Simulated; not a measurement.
# Tl4Zr2S6, a composed functional: a self-consistent calculation at fixed positions

Program: an electronic-structure code (development build), plane waves with its own PAW datasets. The cell matches entry 7019865 of the Crystallography Open Database, at 1.044 times its volume per atom.

## Input

Lengths are in Å, energies in eV and positions fractional. Keys for the starting density, mixing and convergence are left out.

```yaml
crystal:
  lattice:
    - [8.029495, 0.0, 0.0]
    - [0.0, 3.81913, 0.0]
    - [-1.356156, 0.0, 10.334453]
  atoms:
    - { symbol: Tl, position: [0.06374, 0.25, 0.66029] }
    - { symbol: Tl, position: [0.93626, 0.75, 0.33971] }
    - { symbol: Tl, position: [0.75009, 0.25, 0.00227] }
    - { symbol: Tl, position: [0.24991, 0.75, 0.99773] }
    - { symbol: Zr, position: [0.41111, 0.25, 0.33548] }
    - { symbol: Zr, position: [0.58889, 0.75, 0.66452] }
    - { symbol: S, position: [0.1362, 0.25, 0.1927] }
    - { symbol: S, position: [0.8638, 0.75, 0.8073] }
    - { symbol: S, position: [0.4565, 0.25, 0.7868] }
    - { symbol: S, position: [0.5435, 0.75, 0.2132] }
    - { symbol: S, position: [0.6888, 0.25, 0.51506] }
    - { symbol: S, position: [0.3112, 0.75, 0.48494] }
kpoints:
  mp_grid: { grid: [3, 5, 2], shift: [0.5, 0.0, 0.0] }
magnetization:
  spin_polarized: false
scf:
  occupations: { method: fermi_dirac, width: 0.0562 }
  lower_state_search: "off"
hamiltonian:
  pseudopotentials: { kind: paw }
  xc: { exchange: b88, correlation: lda }
basis:
  ecutwfc: 420
```

## Result

- Free energy: -60364.3624 eV per cell, -5030.3635 eV per atom (its zero depends on the PAW datasets)
- Energy extrapolated to zero smearing: -60364.3624 eV per cell
- Valence electrons: 112
- k-points at the start of the run: 12
- Spin: not polarised

Electrons near each atom are the smooth valence density's integral over a sphere (radii in Å: Tl 1.40, Zr 1.40, S 1.32). The spheres may overlap, only waves up to 11 Å⁻¹ are summed, and the values aren't ionic charges.

| Atom | Electrons |
|---|---|
| Tl 1 | 11.18 |
| Tl 2 | 11.18 |
| Tl 3 | 11.19 |
| Tl 4 | 11.19 |
| Zr 5 | 9.90 |
| Zr 6 | 9.90 |
| S 7 | 5.36 |
| S 8 | 5.36 |
| S 9 | 5.38 |
| S 10 | 5.38 |
| S 11 | 5.43 |
| S 12 | 5.43 |

Long-wave Fourier components of the smooth valence density, as the integral over the cell of the density times exp(-iG·r), in electrons:

| h k l | d, Å | Re | Im |
|---|---|---|---|
| 0 0 1 | 10.335 | -4.68 | 0.00 |
| 1 0 0 | 7.961 | -3.80 | 0.00 |
| 1 0 -1 | 6.745 | 8.73 | 0.00 |
| 1 0 1 | 5.944 | -5.09 | 0.00 |
| 0 0 2 | 5.167 | -3.22 | 0.00 |
| 1 0 -2 | 4.617 | -0.60 | 0.00 |
| 1 0 2 | 4.098 | -0.97 | 0.00 |
| 2 0 0 | 3.981 | 1.15 | 0.00 |
| 2 0 -1 | 3.888 | -32.2 | 0.00 |
| 0 1 1 | 3.582 | 2.51 | 0.00 |
| 0 1 -1 | 3.582 | -2.51 | 0.00 |
| 2 0 1 | 3.562 | -8.37 | 0.00 |
| 0 0 3 | 3.445 | 28.4 | 0.00 |
| 1 1 0 | 3.443 | 1.89 | 0.00 |

This state isn't known to be the ground state.
